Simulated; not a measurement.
# Li4Br2Ta2O8, a composed functional: a self-consistent calculation at fixed positions

Program: an electronic-structure code (development build), plane waves with its own PAW datasets. The cell is a known structure type with other elements put in, at an estimated volume. It was generated, and needn't be a real material.

## Input

Lengths are in Å, energies in eV and positions fractional. Keys for the starting density, mixing and convergence are left out.

```yaml
crystal:
  lattice:
    - [5.156483, 0.0, 0.0]
    - [0.0, 5.453972, 0.0]
    - [-0.038905, 0.0, 6.754001]
  atoms:
    - { symbol: Li, position: [0.0, 0.162, 0.56] }
    - { symbol: Li, position: [0.5, 0.838, 0.06] }
    - { symbol: Li, position: [0.5, 0.325, 0.735] }
    - { symbol: Li, position: [0.0, 0.675, 0.235] }
    - { symbol: Br, position: [0.52, 0.33, 0.245] }
    - { symbol: Br, position: [0.02, 0.67, 0.745] }
    - { symbol: Ta, position: [0.0, 0.17, 0.0] }
    - { symbol: Ta, position: [0.5, 0.83, 0.5] }
    - { symbol: O, position: [0.355, 0.16, 0.05] }
    - { symbol: O, position: [0.855, 0.84, 0.55] }
    - { symbol: O, position: [0.42, 0.15, 0.455] }
    - { symbol: O, position: [0.92, 0.85, 0.955] }
    - { symbol: O, position: [0.42, 0.65, 0.235] }
    - { symbol: O, position: [0.92, 0.35, 0.735] }
    - { symbol: O, position: [0.845, 0.345, 0.205] }
    - { symbol: O, position: [0.345, 0.655, 0.705] }
kpoints:
  mp_grid: { grid: [4, 4, 3], shift: [0.5, 0.5, 0.5] }
magnetization:
  spin_polarized: false
scf:
  occupations: { method: fermi_dirac, width: 0.0889 }
  lower_state_search: "off"
hamiltonian:
  pseudopotentials: { kind: paw }
  xc: { exchange: slater, correlation: lyp }
basis:
  ecutwfc: 420
```

## Result

- Free energy: -29647.4404 eV per cell, -1852.9650 eV per atom (its zero depends on the PAW datasets)
- Energy extrapolated to zero smearing: -29647.3626 eV per cell
- Valence electrons: 100
- k-points at the start of the run: 12
- Spin: not polarised

Electrons near each atom are the smooth valence density's integral over a sphere (radii in Å: Li 1.40, Br 1.40, Ta 1.40, O 0.95). The spheres may overlap, only waves up to 11 Å⁻¹ are summed, and the values aren't ionic charges.

| Atom | Electrons |
|---|---|
| Li 1 | 4.24 |
| Li 2 | 4.24 |
| Li 3 | 3.00 |
| Li 4 | 3.00 |
| Br 5 | 8.06 |
| Br 6 | 8.06 |
| Ta 7 | 12.35 |
| Ta 8 | 12.35 |
| O 9 | 5.82 |
| O 10 | 5.82 |
| O 11 | 5.85 |
| O 12 | 5.85 |
| O 13 | 5.77 |
| O 14 | 5.77 |
| O 15 | 5.90 |
| O 16 | 5.90 |

Long-wave Fourier components of the smooth valence density, as its integral over the cell times exp(-iG·r), in electrons:

| h k l | d, Å | Re | Im |
|---|---|---|---|
| 0 1 0 | 5.454 | 5.02 | 0.00 |
| 0 1 1 | 4.243 | -6.91 | -13.7 |
| 0 1 -1 | 4.243 | 6.91 | -13.7 |
| 1 0 -1 | 4.110 | 16.5 | -14.5 |
| 1 0 1 | 4.087 | 17.2 | 12.2 |
| 1 1 0 | 3.747 | 1.00 | -7.13 |
| 1 -1 0 | 3.747 | -1.00 | 7.13 |
| 0 0 2 | 3.377 | 5.75 | -11.3 |
| 1 1 -1 | 3.282 | 9.91 | -2.06 |
| 1 -1 -1 | 3.282 | 9.91 | -2.06 |
| 1 1 1 | 3.271 | 2.37 | -2.15 |
| 1 -1 1 | 3.271 | 2.37 | -2.15 |
| 0 1 2 | 2.871 | 28.4 | 2.61 |
| 0 1 -2 | 2.871 | 28.4 | -2.61 |

This state isn't known to be the ground state.
